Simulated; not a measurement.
# Au4Cl12, a composed functional: a self-consistent calculation at fixed positions

Program: an electronic-structure code (development build), plane waves with its own PAW datasets. The cell matches entry 2310075 of the Crystallography Open Database, at 0.970 times its volume per atom.

## Input

Lengths are in Å, energies in eV and positions fractional. Keys for the starting density, mixing and convergence are left out.

```yaml
crystal:
  lattice:
    - [6.504161, 0.0, 0.0]
    - [0.0, 10.929366, 0.0]
    - [-2.521783, 0.0, 5.855517]
  atoms:
    - { symbol: Au, position: [0.0415, 0.0868, 0.2337] }
    - { symbol: Au, position: [0.9585, 0.5868, 0.2663] }
    - { symbol: Au, position: [0.9585, 0.9132, 0.7663] }
    - { symbol: Au, position: [0.0415, 0.4132, 0.7337] }
    - { symbol: Cl, position: [0.335, 0.169, 0.509] }
    - { symbol: Cl, position: [0.665, 0.669, 0.991] }
    - { symbol: Cl, position: [0.665, 0.831, 0.491] }
    - { symbol: Cl, position: [0.335, 0.331, 0.009] }
    - { symbol: Cl, position: [0.82, 0.162, 0.395] }
    - { symbol: Cl, position: [0.18, 0.662, 0.105] }
    - { symbol: Cl, position: [0.18, 0.838, 0.605] }
    - { symbol: Cl, position: [0.82, 0.338, 0.895] }
    - { symbol: Cl, position: [0.258, 0.003, 0.059] }
    - { symbol: Cl, position: [0.742, 0.503, 0.441] }
    - { symbol: Cl, position: [0.742, 0.997, 0.941] }
    - { symbol: Cl, position: [0.258, 0.497, 0.559] }
kpoints:
  mp_grid: { grid: [3, 2, 3], shift: [0.5, 0.0, 0.5] }
magnetization:
  spin_polarized: false
scf:
  occupations: { method: fermi_dirac }
  lower_state_search: "off"
hamiltonian:
  pseudopotentials: { kind: paw }
  xc:
    exchange: { pbe: { weight: 1.0, kappa: 0.544, mu: 0.1805 } }
    correlation: pbe
basis:
  ecutwfc: 420
```

## Result

- Free energy: -65138.8166 eV per cell, -4071.1760 eV per atom (its zero depends on the PAW datasets)
- Energy extrapolated to zero smearing: -65138.8154 eV per cell
- Valence electrons: 160
- k-points at the start of the run: 10
- Spin: not polarised

Electrons near each atom are the smooth valence density's integral over a sphere (radii in Å: Au 1.40, Cl 1.28). The spheres may overlap, only waves up to 11 Å⁻¹ are summed, and the values aren't ionic charges.

| Atom | Electrons |
|---|---|
| Au 1 | 18.12 |
| Au 2 | 18.12 |
| Au 3 | 18.12 |
| Au 4 | 18.12 |
| Cl 5 | 6.23 |
| Cl 6 | 6.23 |
| Cl 7 | 6.23 |
| Cl 8 | 6.23 |
| Cl 9 | 6.22 |
| Cl 10 | 6.22 |
| Cl 11 | 6.22 |
| Cl 12 | 6.22 |
| Cl 13 | 6.27 |
| Cl 14 | 6.27 |
| Cl 15 | 6.27 |
| Cl 16 | 6.27 |

Long-wave Fourier components of the smooth valence density, as its integral over the cell times exp(-iG·r), in electrons:

| h k l | d, Å | Re | Im |
|---|---|---|---|
| 1 0 0 | 5.974 | 60.5 | 0.00 |
| 0 2 0 | 5.465 | 29.8 | 0.00 |
| 1 1 0 | 5.242 | -8.63 | 0.00 |
| 1 -1 0 | 5.242 | 8.63 | 0.00 |
| 0 1 1 | 5.161 | 5.75 | 0.00 |
| 0 1 -1 | 5.161 | 5.75 | 0.00 |
| 1 1 -1 | 4.826 | 20.0 | 0.00 |
| 1 -1 -1 | 4.826 | 20.0 | 0.00 |
| 1 2 0 | 4.032 | 25.6 | 0.00 |
| 1 -2 0 | 4.032 | 25.6 | 0.00 |
| 0 2 1 | 3.995 | -59.2 | 0.00 |
| 0 2 -1 | 3.995 | 59.2 | 0.00 |
| 1 2 -1 | 3.833 | 51.3 | 0.00 |
| 1 -2 -1 | 3.833 | -51.3 | 0.00 |

This state isn't known to be the ground state.
